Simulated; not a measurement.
# CuSmO2, a composed functional: a self-consistent calculation at fixed positions

Program: an electronic-structure code (development build), plane waves with its own PAW datasets. The cell matches entry 9008172 of the Crystallography Open Database, at 0.981 times its volume per atom.

## Input

Lengths are in Å, energies in eV and positions fractional. Keys for the starting density, mixing and convergence are left out.

```yaml
crystal:
  lattice:
    - [1.818314, 3.14941, 0.0]
    - [-1.818314, 3.14941, 0.0]
    - [0.0, -2.099607, 5.656975]
  atoms:
    - { symbol: Cu, position: [0.0, 0.0, 0.0] }
    - { symbol: Sm, position: [0.5, 0.5, 0.5] }
    - { symbol: O, position: [0.108, 0.108, 0.324] }
    - { symbol: O, position: [0.892, 0.892, 0.676] }
kpoints:
  mp_grid: { grid: [6, 6, 3], shift: [0.5, 0.5, 0.0] }
magnetization:
  spin_polarized: false
scf:
  occupations: { method: fermi_dirac, width: 0.0387 }
  lower_state_search: "off"
hamiltonian:
  pseudopotentials: { kind: paw }
  xc: { exchange: { b88: 0.5, rpbe: 0.5 }, correlation: pbe }
basis:
  ecutwfc: 420
```

## Result

- Free energy: -16032.8332 eV per cell, -4008.2083 eV per atom (its zero depends on the PAW datasets)
- Energy extrapolated to zero smearing: -16032.7853 eV per cell
- Valence electrons: 47
- k-points at the start of the run: 33
- Spin: not polarised

Electrons near each atom are the smooth valence density's integral over a sphere (radii in Å: Cu 1.40, Sm 1.40, O 0.95). The spheres may overlap, only waves up to 11 Å⁻¹ are summed, and the values aren't ionic charges.

| Atom | Electrons |
|---|---|
| Cu 1 | 18.98 |
| Sm 2 | 13.82 |
| O 3 | 5.72 |
| O 4 | 5.72 |

Long-wave Fourier components of the smooth valence density, as its integral over the cell times exp(-iG·r), in electrons:

| h k l | d, Å | Re | Im |
|---|---|---|---|
| 0 0 1 | 5.657 | -0.62 | 0.00 |
| 0 1 0 | 3.096 | 13.0 | 0.00 |
| 1 0 0 | 3.096 | 13.0 | 0.00 |
| 1 1 -1 | 3.096 | 13.0 | 0.00 |
| 0 1 -1 | 2.953 | 24.8 | 0.00 |
| 1 0 -1 | 2.953 | 24.8 | 0.00 |
| 1 1 0 | 2.953 | 24.8 | 0.00 |
| 0 0 2 | 2.829 | 17.3 | 0.00 |
| 0 1 1 | 2.529 | 13.3 | 0.00 |
| 1 0 1 | 2.529 | 13.3 | 0.00 |
| 1 1 -2 | 2.529 | 13.3 | 0.00 |
| 0 1 -2 | 2.309 | -0.83 | 0.00 |
| 1 0 -2 | 2.309 | -0.83 | 0.00 |
| 1 1 1 | 2.309 | -0.83 | 0.00 |

This state isn't known to be the ground state.
